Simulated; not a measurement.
# Au6Ge2Sr2, r2SCAN: a self-consistent calculation at fixed positions

Program: an electronic-structure code (development build), plane waves with its own PAW datasets. The cell is a slab in vacuum. It was generated, and needn't be a real material.

## Input

Lengths are in Å, energies in eV and positions fractional. Keys for the starting density, mixing and convergence are left out.

```yaml
crystal:
  lattice:
    - [6.356248, 0.0, 0.0]
    - [0.281886, -5.423948, 0.0]
    - [0.0, 0.0, 14.103178]
  atoms:
    - { symbol: Au, position: [0.03583, 0.524749, 0.034484] }
    - { symbol: Au, position: [0.978178, 0.488673, 0.276414] }
    - { symbol: Au, position: [0.56234, 0.512971, 0.269579] }
    - { symbol: Au, position: [0.513976, 0.531664, 0.062656] }
    - { symbol: Au, position: [0.29243, 0.781174, 0.374612] }
    - { symbol: Au, position: [0.761985, 0.174657, 0.166758] }
    - { symbol: Ge, position: [0.275886, 0.219274, 0.387683] }
    - { symbol: Ge, position: [0.792328, 0.716618, 0.153639] }
    - { symbol: Sr, position: [0.253404, 0.984923, 0.16307] }
    - { symbol: Sr, position: [0.77021, 0.992706, 0.386793] }
kpoints:
  mp_grid: { grid: [3, 4, 1], shift: [0.0, 0.5, 0.0] }
magnetization:
  spin_polarized: false
scf:
  occupations: { method: gaussian, width: 0.0949 }
  lower_state_search: "off"
hamiltonian:
  pseudopotentials: { kind: paw }
  xc: r2scan
basis:
  ecutwfc: 500
```

## Result

- Free energy: -94697.7889 eV per cell, -9469.7789 eV per atom (its zero depends on the PAW datasets)
- Energy extrapolated to zero smearing: -94697.7797 eV per cell
- Valence electrons: 162
- k-points at the start of the run: 6
- Spin: not polarised

Electrons near each atom are the smooth valence density's integral over a sphere (radii in Å: Au 1.40, Ge 1.40, Sr 1.40). The spheres may overlap, only waves up to 11 Å⁻¹ are summed, and the values aren't ionic charges.

| Atom | Electrons |
|---|---|
| Au 1 | 17.77 |
| Au 2 | 17.98 |
| Au 3 | 18.04 |
| Au 4 | 17.84 |
| Au 5 | 17.92 |
| Au 6 | 17.99 |
| Ge 7 | 12.86 |
| Ge 8 | 13.39 |
| Sr 9 | 7.96 |
| Sr 10 | 7.95 |

Long-wave Fourier components of the smooth valence density, as its integral over the cell times exp(-iG·r), in electrons:

| h k l | d, Å | Re | Im |
|---|---|---|---|
| 0 0 1 | 14.103 | 21.3 | -112 |
| 0 0 2 | 7.052 | -19.2 | -5.66 |
| 1 0 0 | 6.348 | -0.36 | 6.37 |
| 1 0 1 | 5.788 | 17.6 | 24.8 |
| 1 0 -1 | 5.788 | -5.54 | 20.8 |
| 0 1 0 | 5.424 | -39.4 | 8.33 |
| 0 1 1 | 5.062 | -25.1 | 25.2 |
| 0 1 -1 | 5.062 | -32.0 | -18.8 |
| 1 0 2 | 4.718 | 35.3 | -22.3 |
| 1 0 -2 | 4.718 | -34.6 | -16.6 |
| 0 0 3 | 4.701 | 18.4 | -25.6 |
| 0 1 2 | 4.299 | -0.76 | 14.8 |
| 0 1 -2 | 4.299 | 1.45 | -5.65 |
| 1 1 0 | 4.234 | 4.22 | -9.02 |

This state isn't known to be the ground state.
